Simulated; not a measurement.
# Cl12Hf2Fe2, a composed functional: a self-consistent calculation at fixed positions

Program: an electronic-structure code (development build), plane waves with its own PAW datasets. The cell is strained, with displaced atoms. It was generated, and needn't be a real material.

## Input

Lengths are in Å, energies in eV and positions fractional. Keys for the starting density, mixing and convergence are left out.

```yaml
crystal:
  lattice:
    - [3.116047, 5.414744, 0.018101]
    - [-3.090591, 5.400047, 0.06957]
    - [-0.09663, 0.09503, 11.757257]
  atoms:
    - { symbol: Cl, position: [0.341599, 0.982865, 0.632397] }
    - { symbol: Cl, position: [0.694253, 0.347053, 0.632791] }
    - { symbol: Cl, position: [0.986734, 0.683439, 0.616163] }
    - { symbol: Cl, position: [0.671563, 0.981748, 0.869614] }
    - { symbol: Cl, position: [0.978279, 0.339811, 0.874919] }
    - { symbol: Cl, position: [0.333913, 0.681451, 0.873395] }
    - { symbol: Cl, position: [0.66945, 0.027936, 0.36725] }
    - { symbol: Cl, position: [0.293186, 0.683395, 0.371529] }
    - { symbol: Cl, position: [0.013305, 0.318688, 0.364915] }
    - { symbol: Cl, position: [0.320147, 0.008117, 0.13151] }
    - { symbol: Cl, position: [0.023673, 0.680961, 0.126407] }
    - { symbol: Cl, position: [0.655428, 0.318185, 0.126629] }
    - { symbol: Hf, position: [0.659797, 0.677148, 0.744339] }
    - { symbol: Hf, position: [0.326822, 0.334723, 0.250027] }
    - { symbol: Fe, position: [0.99902, 0.007436, 0.755674] }
    - { symbol: Fe, position: [0.01192, 0.000482, 0.248029] }
kpoints:
  mp_grid: { grid: [4, 4, 2], shift: [0.0, 0.0, 0.0] }
magnetization:
  spin_polarized: false
scf:
  occupations: { method: fermi_dirac }
  lower_state_search: "off"
hamiltonian:
  pseudopotentials: { kind: paw }
  xc: { exchange: { slater: 0.58, pbe: 0.42 }, correlation: pbe }
basis:
  ecutwfc: 420
```

## Result

- Free energy: -52519.3192 eV per cell, -3282.4575 eV per atom (its zero depends on the PAW datasets)
- Energy extrapolated to zero smearing: -52519.1618 eV per cell
- Valence electrons: 168
- k-points at the start of the run: 20
- Spin: not polarised

Electrons near each atom are the smooth valence density's integral over a sphere (radii in Å: Cl 1.28, Hf 1.40, Fe 1.40). The spheres may overlap, only waves up to 11 Å⁻¹ are summed, and the values aren't ionic charges.

| Atom | Electrons |
|---|---|
| Cl 1 | 6.24 |
| Cl 2 | 6.23 |
| Cl 3 | 6.14 |
| Cl 4 | 6.18 |
| Cl 5 | 6.16 |
| Cl 6 | 6.17 |
| Cl 7 | 6.20 |
| Cl 8 | 6.19 |
| Cl 9 | 6.21 |
| Cl 10 | 6.18 |
| Cl 11 | 6.18 |
| Cl 12 | 6.18 |
| Hf 13 | 24.04 |
| Hf 14 | 23.97 |
| Fe 15 | 15.25 |
| Fe 16 | 15.47 |

Long-wave Fourier components of the smooth valence density, as its integral over the cell times exp(-iG·r), in electrons:

| h k l | d, Å | Re | Im |
|---|---|---|---|
| 0 0 1 | 11.755 | 0.23 | -0.52 |
| 0 0 2 | 5.877 | -77.5 | -0.91 |
| 1 1 0 | 5.407 | 7.36 | -1.72 |
| 1 0 0 | 5.394 | 7.96 | -2.22 |
| 0 1 0 | 5.371 | 9.14 | 1.02 |
| 1 1 1 | 4.943 | 41.5 | -0.33 |
| 0 1 1 | 4.927 | -38.6 | -0.50 |
| 1 0 -1 | 4.914 | 41.1 | 1.64 |
| 1 0 1 | 4.891 | -41.7 | -3.37 |
| 1 1 -1 | 4.882 | -38.5 | 1.48 |
| 0 1 -1 | 4.844 | 40.5 | -1.39 |
| 1 1 2 | 4.012 | -6.27 | 3.58 |
| 0 1 2 | 4.010 | -5.83 | 2.51 |
| 1 0 -2 | 3.987 | -5.85 | -0.32 |

This state isn't known to be the ground state.
